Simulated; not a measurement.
# Co2I4, r2SCAN: a self-consistent calculation at fixed positions

Program: an electronic-structure code (development build), plane waves with its own PAW datasets. The cell is disordered. It was generated, and needn't be a real material.

## Input

Lengths are in Å, energies in eV and positions fractional. Keys for the starting density, mixing and convergence are left out.

```yaml
crystal:
  lattice:
    - [6.29524, 0.655628, -0.296516]
    - [-0.544318, 6.463335, 0.568515]
    - [-0.482028, 0.530079, 4.875828]
  atoms:
    - { symbol: Co, position: [0.109441, 0.744332, 0.937973] }
    - { symbol: Co, position: [0.811726, 0.803165, 0.377538] }
    - { symbol: I, position: [0.260058, 0.459229, 0.537435] }
    - { symbol: I, position: [0.05557, 0.195451, 0.077288] }
    - { symbol: I, position: [0.530273, 0.986174, 0.784742] }
    - { symbol: I, position: [0.603954, 0.442969, 0.09413] }
kpoints:
  mp_grid: { grid: [3, 3, 4], shift: [0.0, 0.5, 0.5] }
magnetization:
  spin_polarized: false
scf:
  occupations: { method: fermi_dirac }
  lower_state_search: "off"
hamiltonian:
  pseudopotentials: { kind: paw }
  xc: r2scan
basis:
  ecutwfc: 500
```

## Result

- Free energy: -40367.1941 eV per cell, -6727.8657 eV per atom (its zero depends on the PAW datasets)
- Energy extrapolated to zero smearing: -40366.9736 eV per cell
- Valence electrons: 102
- k-points at the start of the run: 18
- Spin: not polarised

Electrons near each atom are the smooth valence density's integral over a sphere (radii in Å: Co 1.39, I 1.40). The spheres may overlap, only waves up to 11 Å⁻¹ are summed, and the values aren't ionic charges.

| Atom | Electrons |
|---|---|
| Co 1 | 15.77 |
| Co 2 | 15.74 |
| I 3 | 14.98 |
| I 4 | 14.99 |
| I 5 | 14.99 |
| I 6 | 15.00 |

Long-wave Fourier components of the smooth valence density, as the integral over the cell of the density times exp(-iG·r), in electrons:

| h k l | d, Å | Re | Im |
|---|---|---|---|
| 0 1 0 | 6.372 | -3.85 | 8.75 |
| 1 0 0 | 6.275 | 4.64 | -3.45 |
| 0 0 1 | 4.781 | 16.0 | -2.16 |
| 1 1 0 | 4.571 | -5.15 | 18.5 |
| 1 -1 0 | 4.377 | 11.5 | 3.18 |
| 0 1 1 | 4.268 | 0.32 | 3.34 |
| 1 0 -1 | 4.085 | -8.84 | 9.18 |
| 1 -1 -1 | 3.695 | -8.54 | 10.8 |
| 1 0 1 | 3.572 | 20.7 | -13.6 |
| 0 1 -1 | 3.495 | 7.92 | -15.8 |
| 1 1 1 | 3.383 | 14.4 | -26.5 |
| 1 1 -1 | 3.230 | 30.5 | -11.8 |
| 0 2 0 | 3.186 | -3.55 | 14.3 |
| 2 0 0 | 3.137 | 3.49 | -23.0 |

This state isn't known to be the ground state. Spin polarisation was switched off, and a magnetic state may lie much lower.
